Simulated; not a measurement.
# In4Sn4Ca2, PBE: a self-consistent calculation at fixed positions

Program: an electronic-structure code (development build), plane waves with its own PAW datasets. The cell is a known structure type with other elements put in, at an estimated volume. It was generated, and needn't be a real material.

## Input

Lengths are in Å, energies in eV and positions fractional. Keys for the starting density, mixing and convergence are left out.

```yaml
crystal:
  lattice:
    - [4.232608, 0.0, 0.0]
    - [-2.116304, 3.66555, 0.0]
    - [0.0, 0.0, 18.08669]
  atoms:
    - { symbol: In, position: [0.33333, 0.66667, 0.17198] }
    - { symbol: In, position: [0.66667, 0.33333, 0.67198] }
    - { symbol: In, position: [0.33333, 0.66667, 0.32802] }
    - { symbol: In, position: [0.66667, 0.33333, 0.82802] }
    - { symbol: Sn, position: [0.33333, 0.66667, 0.60362] }
    - { symbol: Sn, position: [0.66667, 0.33333, 0.10362] }
    - { symbol: Sn, position: [0.33333, 0.66667, 0.89638] }
    - { symbol: Sn, position: [0.66667, 0.33333, 0.39638] }
    - { symbol: Ca, position: [0.0, 0.0, 0.0] }
    - { symbol: Ca, position: [0.0, 0.0, 0.5] }
kpoints:
  mp_grid: { grid: [5, 5, 1], shift: [0.0, 0.0, 0.5] }
magnetization:
  spin_polarized: false
scf:
  occupations: { method: fermi_dirac }
  lower_state_search: "off"
hamiltonian:
  pseudopotentials: { kind: paw }
  xc: pbe
basis:
  ecutwfc: 420
```

## Result

- Free energy: -50122.0395 eV per cell, -5012.2039 eV per atom (its zero depends on the PAW datasets)
- Energy extrapolated to zero smearing: -50121.9550 eV per cell
- Valence electrons: 128
- k-points at the start of the run: 5
- Spin: not polarised

Electrons near each atom are the smooth valence density's integral over a sphere (radii in Å: In 1.40, Sn 1.40, Ca 1.40). The spheres may overlap, only waves up to 11 Å⁻¹ are summed, and the values aren't ionic charges.

| Atom | Electrons |
|---|---|
| In 1 | 11.58 |
| In 2 | 11.58 |
| In 3 | 11.58 |
| In 4 | 11.58 |
| Sn 5 | 12.45 |
| Sn 6 | 12.45 |
| Sn 7 | 12.45 |
| Sn 8 | 12.45 |
| Ca 9 | 8.52 |
| Ca 10 | 8.52 |

Long-wave Fourier components of the smooth valence density, as its integral over the cell times exp(-iG·r), in electrons:

| h k l | d, Å | Re | Im |
|---|---|---|---|
| 0 0 2 | 9.043 | 5.24 | 0.00 |
| 0 0 4 | 4.522 | -37.2 | 0.00 |
| 1 0 0 | 3.666 | -23.8 | 0.00 |
| 1 -1 0 | 3.666 | -23.8 | 0.00 |
| 0 1 0 | 3.666 | -23.8 | 0.00 |
| 1 0 1 | 3.592 | -6.80 | 0.00 |
| 1 0 -1 | 3.592 | 6.80 | 0.00 |
| 1 -1 1 | 3.592 | 6.80 | 0.00 |
| 1 -1 -1 | 3.592 | -6.80 | 0.00 |
| 0 1 1 | 3.592 | 6.80 | 0.00 |
| 0 1 -1 | 3.592 | -6.80 | 0.00 |
| 1 0 2 | 3.397 | 16.7 | 0.00 |
| 1 0 -2 | 3.397 | 16.7 | 0.00 |
| 1 -1 2 | 3.397 | 16.7 | 0.00 |

This state isn't known to be the ground state.
